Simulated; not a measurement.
# Eu4, PBE: a self-consistent calculation at fixed positions

Program: an electronic-structure code (development build), plane waves with its own PAW datasets. The cell is disordered. It was generated, and needn't be a real material.

## Input

Lengths are in Å, energies in eV and positions fractional. Keys for the starting density, mixing and convergence are left out.

```yaml
crystal:
  lattice:
    - [5.221344, -0.217414, -0.293444]
    - [0.810518, 5.087529, -0.121855]
    - [-0.164607, 0.662852, 7.19077]
  atoms:
    - { symbol: Eu, position: [0.141503, 0.288121, 0.771258] }
    - { symbol: Eu, position: [0.139536, 0.147631, 0.2761] }
    - { symbol: Eu, position: [0.60915, 0.581508, 0.4353] }
    - { symbol: Eu, position: [0.70812, 0.829223, 0.95845] }
kpoints:
  mp_grid: { grid: [4, 4, 3], shift: [0.0, 0.0, 0.0] }
magnetization:
  spin_polarized: false
scf:
  occupations: { method: fermi_dirac }
  lower_state_search: "off"
hamiltonian:
  pseudopotentials: { kind: paw }
  xc: pbe
basis:
  ecutwfc: 420
```

## Result

- Free energy: -35037.0362 eV per cell, -8759.2590 eV per atom (its zero depends on the PAW datasets)
- Energy extrapolated to zero smearing: -35035.2222 eV per cell
- Valence electrons: 68
- k-points at the start of the run: 26
- Spin: not polarised

Electrons near each atom are the smooth valence density's integral over a sphere (radii in Å: Eu 1.40). The spheres may overlap, only waves up to 11 Å⁻¹ are summed, and the values aren't ionic charges.

| Atom | Electrons |
|---|---|
| Eu 1 | 14.70 |
| Eu 2 | 14.70 |
| Eu 3 | 14.69 |
| Eu 4 | 14.68 |

Long-wave Fourier components of the smooth valence density, as its integral over the cell times exp(-iG·r), in electrons:

| h k l | d, Å | Re | Im |
|---|---|---|---|
| 0 0 1 | 7.179 | 0.26 | -2.01 |
| 1 0 0 | 5.177 | 3.21 | 0.73 |
| 0 1 0 | 5.104 | -0.42 | -5.44 |
| 1 0 -1 | 4.392 | 5.31 | 1.75 |
| 0 1 1 | 4.313 | 15.7 | 0.52 |
| 1 0 1 | 4.029 | 5.32 | 7.18 |
| 0 1 -1 | 4.022 | 11.7 | 8.98 |
| 1 1 0 | 3.881 | -20.2 | -24.3 |
| 0 0 2 | 3.590 | -3.82 | 19.8 |
| 1 1 -1 | 3.431 | -4.12 | 23.9 |
| 1 -1 0 | 3.429 | 35.2 | 14.5 |
| 1 1 1 | 3.397 | -24.5 | 1.21 |
| 1 -1 -1 | 3.236 | 7.12 | 15.4 |
| 1 0 -2 | 3.083 | -14.5 | 30.2 |

This state isn't known to be the ground state.
